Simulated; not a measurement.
# Li4MnSi2O8, a composed functional +U: a self-consistent calculation at fixed positions

Program: an electronic-structure code (development build), plane waves with its own PAW datasets. The cell is a crystal's, with a point defect. It was generated, and needn't be a real material.

## Input

Lengths are in Å, energies in eV and positions fractional. Keys for the starting density, mixing and convergence are left out.

```yaml
crystal:
  lattice:
    - [6.463187, 0.020867, -0.028547]
    - [0.017741, 5.487958, 0.000113]
    - [-0.022466, 0.000105, 5.050294]
  atoms:
    - { symbol: Li, position: [0.747815, 0.832738, 0.995043] }
    - { symbol: Li, position: [0.749384, 0.163793, 0.496476] }
    - { symbol: Li, position: [0.251352, 0.82688, 0.98849] }
    - { symbol: Li, position: [0.249722, 0.181144, 0.500218] }
    - { symbol: Mn, position: [0.997814, 0.665029, 0.506819] }
    - { symbol: Si, position: [0.000239, 0.327292, 0.987439] }
    - { symbol: Si, position: [0.500524, 0.683758, 0.489073] }
    - { symbol: O, position: [0.498655, 0.687052, 0.154626] }
    - { symbol: O, position: [0.003268, 0.312798, 0.66046] }
    - { symbol: O, position: [0.501144, 0.387074, 0.584457] }
    - { symbol: O, position: [0.001935, 0.615795, 0.077113] }
    - { symbol: O, position: [0.785791, 0.176821, 0.110579] }
    - { symbol: O, position: [0.709537, 0.81832, 0.591707] }
    - { symbol: O, position: [0.212637, 0.178908, 0.106066] }
    - { symbol: O, position: [0.290076, 0.811259, 0.600131] }
kpoints:
  mp_grid: { grid: [3, 4, 4], shift: [0.0, 0.0, 0.5] }
magnetization:
  spin_polarized: false
scf:
  occupations: { method: fermi_dirac }
  lower_state_search: "off"
hamiltonian:
  pseudopotentials: { kind: paw }
  xc: { exchange: { pbe: 0.28, slater: 0.72 }, correlation: pbe }
  hubbard:
    projectors: all-electron-ortho-atomic
    sites: [{ species: Mn, l: d, u_eff: 3.46 }]
basis:
  ecutwfc: 420
```

## Result

- Free energy: -10280.3434 eV per cell, -685.3562 eV per atom (its zero depends on the PAW datasets)
- Energy extrapolated to zero smearing: -10280.2199 eV per cell
- Valence electrons: 83
- k-points at the start of the run: 24
- Spin: not polarised

Electrons near each atom are the smooth valence density's integral over a sphere (radii in Å: Li 1.40, Mn 1.40, Si 1.40, O 0.95). The spheres may overlap, only waves up to 11 Å⁻¹ are summed, and the values aren't ionic charges.

| Atom | Electrons |
|---|---|
| Li 1 | 3.36 |
| Li 2 | 3.43 |
| Li 3 | 3.45 |
| Li 4 | 3.39 |
| Mn 5 | 14.07 |
| Si 6 | 6.44 |
| Si 7 | 6.77 |
| O 8 | 5.63 |
| O 9 | 5.73 |
| O 10 | 5.60 |
| O 11 | 5.71 |
| O 12 | 5.60 |
| O 13 | 5.75 |
| O 14 | 5.62 |
| O 15 | 5.74 |

Eigenvalues of the Hubbard occupation matrices (for one spin):

- Mn 5 3d: 0.20 0.23 0.23 1.00 1.00

Long-wave Fourier components of the smooth valence density, as its integral over the cell times exp(-iG·r), in electrons:

| h k l | d, Å | Re | Im |
|---|---|---|---|
| 1 0 0 | 6.463 | 12.9 | -0.01 |
| 0 1 0 | 5.488 | -7.63 | 11.3 |
| 0 0 1 | 5.050 | -12.7 | 0.23 |
| 1 1 0 | 4.197 | -6.15 | 0.14 |
| 1 -1 0 | 4.170 | -5.87 | 0.93 |
| 1 0 -1 | 3.997 | -1.55 | -1.88 |
| 1 0 1 | 3.962 | -0.63 | 0.95 |
| 0 1 1 | 3.716 | 5.46 | -9.86 |
| 0 1 -1 | 3.716 | 6.22 | -7.94 |
| 1 1 -1 | 3.237 | 2.38 | -8.10 |
| 2 0 0 | 3.231 | 7.08 | -0.17 |
| 1 -1 -1 | 3.225 | 0.87 | 9.74 |
| 1 1 1 | 3.219 | 1.74 | -9.98 |
| 1 -1 1 | 3.206 | 2.03 | 7.54 |

This state isn't known to be the ground state.
